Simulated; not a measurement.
# Sb2Rh6, a composed functional: a self-consistent calculation at fixed positions

Program: an electronic-structure code (development build), plane waves with its own PAW datasets. The cell is a known structure type with other elements put in, then strained and with its atoms displaced. It was generated, and needn't be a real material.

## Input

Lengths are in Å, energies in eV and positions fractional. Keys for the starting density, mixing and convergence are left out.

```yaml
crystal:
  lattice:
    - [2.88696, 4.990057, 0.000552]
    - [-2.881862, 4.987113, 0.019117]
    - [-0.014802, 0.009054, 4.623332]
  atoms:
    - { symbol: Sb, position: [0.336908, 0.341371, 0.251887] }
    - { symbol: Sb, position: [0.682464, 0.65264, 0.763358] }
    - { symbol: Rh, position: [0.829037, 0.841678, 0.256182] }
    - { symbol: Rh, position: [0.172136, 0.667441, 0.755199] }
    - { symbol: Rh, position: [0.351618, 0.831169, 0.253925] }
    - { symbol: Rh, position: [0.173443, 0.164467, 0.751757] }
    - { symbol: Rh, position: [0.810581, 0.352492, 0.255336] }
    - { symbol: Rh, position: [0.650861, 0.187194, 0.755646] }
kpoints:
  mp_grid: { grid: [4, 4, 4], shift: [0.0, 0.5, 0.5] }
magnetization:
  spin_polarized: false
scf:
  occupations: { method: fermi_dirac }
  lower_state_search: "off"
hamiltonian:
  pseudopotentials: { kind: paw }
  xc:
    exchange: { pbe: { weight: 1.0, kappa: 0.592, mu: 0.238 } }
    correlation: lyp
basis:
  ecutwfc: 420
```

## Result

- Free energy: -51425.3424 eV per cell, -6428.1678 eV per atom (its zero depends on the PAW datasets)
- Energy extrapolated to zero smearing: -51425.1961 eV per cell
- Valence electrons: 132
- k-points at the start of the run: 32
- Spin: not polarised

Electrons near each atom are the smooth valence density's integral over a sphere (radii in Å: Sb 1.40, Rh 1.40). The spheres may overlap, only waves up to 11 Å⁻¹ are summed, and the values aren't ionic charges.

| Atom | Electrons |
|---|---|
| Sb 1 | 13.20 |
| Sb 2 | 13.22 |
| Rh 3 | 16.19 |
| Rh 4 | 16.20 |
| Rh 5 | 16.21 |
| Rh 6 | 16.18 |
| Rh 7 | 16.26 |
| Rh 8 | 16.24 |

Long-wave Fourier components of the smooth valence density, as its integral over the cell times exp(-iG·r), in electrons:

| h k l | d, Å | Re | Im |
|---|---|---|---|
| 1 0 0 | 4.996 | -2.57 | 1.36 |
| 0 1 0 | 4.992 | -1.50 | -0.29 |
| 1 1 0 | 4.989 | 2.74 | -0.14 |
| 0 0 1 | 4.623 | 0.59 | -0.03 |
| 0 1 1 | 3.405 | 4.92 | -0.39 |
| 1 0 -1 | 3.399 | -6.46 | -2.03 |
| 1 1 1 | 3.398 | -3.45 | 0.23 |
| 1 0 1 | 3.387 | 5.51 | 2.41 |
| 1 1 -1 | 3.384 | 3.22 | -0.30 |
| 0 1 -1 | 3.379 | -5.95 | 0.94 |
| 1 -1 0 | 2.884 | -3.04 | -4.54 |
| 2 1 0 | 2.882 | -3.52 | 1.42 |
| 1 2 0 | 2.880 | -3.72 | -0.53 |
| 2 0 0 | 2.498 | -35.4 | 0.00 |

This state isn't known to be the ground state.
